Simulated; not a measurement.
# O4IPrBi2, a composed functional: a self-consistent calculation at fixed positions

Program: an electronic-structure code (development build), plane waves with its own PAW datasets. The cell is strained, with displaced atoms. It was generated, and needn't be a real material.

## Input

Lengths are in Å, energies in eV and positions fractional. Keys for the starting density, mixing and convergence are left out.

```yaml
crystal:
  lattice:
    - [4.127764, -0.078473, 0.206487]
    - [-0.078473, 3.916056, 0.136113]
    - [0.500428, 0.329875, 10.150864]
  atoms:
    - { symbol: O, position: [0.481266, 0.954097, 0.862319] }
    - { symbol: O, position: [0.055102, 0.535073, 0.828538] }
    - { symbol: O, position: [0.482273, 0.942741, 0.140919] }
    - { symbol: O, position: [0.958653, 0.466941, 0.140494] }
    - { symbol: I, position: [0.97406, 0.028753, 0.50374] }
    - { symbol: Pr, position: [0.987635, 0.980582, 0.02587] }
    - { symbol: Bi, position: [0.485099, 0.553948, 0.727749] }
    - { symbol: Bi, position: [0.489234, 0.476617, 0.253318] }
kpoints:
  mp_grid: { grid: [5, 5, 2], shift: [0.0, 0.5, 0.0] }
magnetization:
  spin_polarized: false
scf:
  occupations: { method: fermi_dirac }
  lower_state_search: standard
hamiltonian:
  pseudopotentials: { kind: paw }
  xc: { exchange: r2scan, correlation: pbe }
basis:
  ecutwfc: 500
```

## Result

- Free energy: -41570.6362 eV per cell, -5196.3295 eV per atom (its zero depends on the PAW datasets)
- Energy extrapolated to zero smearing: -41570.4884 eV per cell
- Valence electrons: 84
- k-points at the start of the run: 26
- Spin: not polarised

Electrons near each atom are the smooth valence density's integral over a sphere (radii in Å: O 0.95, I 1.40, Pr 1.40, Bi 1.40). The spheres may overlap, only waves up to 11 Å⁻¹ are summed, and the values aren't ionic charges.

| Atom | Electrons |
|---|---|
| O 1 | 5.64 |
| O 2 | 5.72 |
| O 3 | 5.77 |
| O 4 | 5.77 |
| I 5 | 15.12 |
| Pr 6 | 10.38 |
| Bi 7 | 12.82 |
| Bi 8 | 12.70 |

Long-wave Fourier components of the smooth valence density, as the integral over the cell of the density times exp(-iG·r), in electrons:

| h k l | d, Å | Re | Im |
|---|---|---|---|
| 0 0 1 | 10.094 | 7.37 | -0.96 |
| 0 0 2 | 5.047 | -5.84 | -6.85 |
| 1 0 0 | 4.110 | -0.19 | -0.57 |
| 1 0 1 | 3.948 | -1.35 | -2.37 |
| 0 1 0 | 3.907 | 0.35 | 3.86 |
| 0 1 1 | 3.733 | -8.26 | 3.68 |
| 1 0 -1 | 3.679 | -6.86 | -1.73 |
| 0 1 -1 | 3.560 | 3.19 | 5.34 |
| 0 0 3 | 3.365 | -18.9 | -4.02 |
| 1 0 2 | 3.357 | 35.1 | 3.17 |
| 0 1 2 | 3.200 | 33.3 | -3.16 |
| 1 0 -2 | 3.040 | 26.7 | 5.28 |
| 0 1 -2 | 2.990 | 32.2 | -3.65 |
| 1 -1 0 | 2.896 | 11.4 | 7.76 |

This state isn't known to be the ground state. Spin polarisation was switched off, and a magnetic state may lie much lower.
